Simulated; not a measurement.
# RbNbO3F, a composed functional: a self-consistent calculation at fixed positions

Program: an electronic-structure code (development build), plane waves with its own PAW datasets. The cell is a crystal's, with a point defect. It was generated, and needn't be a real material.

## Input

Lengths are in Å, energies in eV and positions fractional. Keys for the starting density, mixing and convergence are left out.

```yaml
crystal:
  lattice:
    - [4.112661, 0.008422, -0.006975]
    - [0.008422, 4.127802, -0.01318]
    - [-0.007508, -0.014188, 4.437547]
  atoms:
    - { symbol: Rb, position: [0.996883, 0.036017, 0.005986], spin: 0.0 }
    - { symbol: Nb, position: [0.498048, 0.506991, 0.537274], spin: 1.0 }
    - { symbol: O, position: [0.486423, 0.504089, 0.944209], spin: 0.0 }
    - { symbol: O, position: [0.511442, 0.005817, 0.482912], spin: 0.0 }
    - { symbol: O, position: [0.005236, 0.527149, 0.460431], spin: 0.0 }
    - { symbol: F, position: [0.903184, 0.271537, 0.511927], spin: 0.0 }
kpoints:
  mp_grid: { grid: [3, 3, 2], shift: [0, 0, 0] }
magnetization:
  spin_polarized: true
scf:
  occupations: { method: fermi_dirac, width: 0.0608 }
hamiltonian:
  pseudopotentials: { kind: paw }
  xc: { exchange: pbe, correlation: pbe, exx: { coeff: 0.121 } }
basis:
  ecutwfc: 420
```

## Result

The hybrid ran on the mesh above. Its free energy and density were then corrected to a 5×4×4 mesh, by adding the change that a PBE run showed between the two meshes.

- Free energy: -10325.5287 eV per cell, -1720.9215 eV per atom (its zero depends on the PAW datasets)
- Valence electrons: 47
- k-points at the start of the run: 10
- Spin: collinear
- Total spin moment of the cell: about 0.9 μB

Electrons near each atom are the smooth valence density's integral over a sphere (radii in Å: Rb 1.40, Nb 1.40, O 0.95, F 0.96). The spheres may overlap, only waves up to 11 Å⁻¹ are summed, and the values aren't ionic charges. The spin moments are the program's own, from other spheres that don't overlap.

| Atom | Electrons | Spin moment, μB |
|---|---|---|
| Rb 1 | 7.58 | 0.00 |
| Nb 2 | 12.22 | 0.36 |
| O 3 | 5.75 | 0.00 |
| O 4 | 5.74 | -0.01 |
| O 5 | 6.55 | 0.02 |
| F 6 | 7.50 | 0.02 |

Long-wave Fourier components of the smooth valence density, as its integral over the cell times exp(-iG·r), in electrons:

| h k l | d, Å | Re | Im |
|---|---|---|---|
| 0 0 1 | 4.438 | -14.2 | 2.37 |
| 0 1 0 | 4.128 | -8.81 | -5.92 |
| 1 0 0 | 4.113 | -3.64 | 3.14 |
| 0 1 -1 | 3.032 | 6.32 | 6.25 |
| 1 0 -1 | 3.021 | 2.64 | 0.23 |
| 0 1 1 | 3.013 | 7.11 | 0.67 |
| 1 0 1 | 3.011 | 2.43 | -6.98 |
| 1 1 0 | 2.919 | 8.59 | -3.90 |
| 1 -1 0 | 2.908 | 2.61 | 5.15 |
| 1 1 -1 | 2.447 | 6.14 | -1.38 |
| 1 -1 1 | 2.434 | 11.3 | 1.42 |
| 1 1 1 | 2.431 | 7.13 | 6.59 |
| 1 -1 -1 | 2.430 | 12.4 | -5.68 |
| 0 0 2 | 2.219 | 19.7 | 1.73 |

This state isn't known to be the ground state.
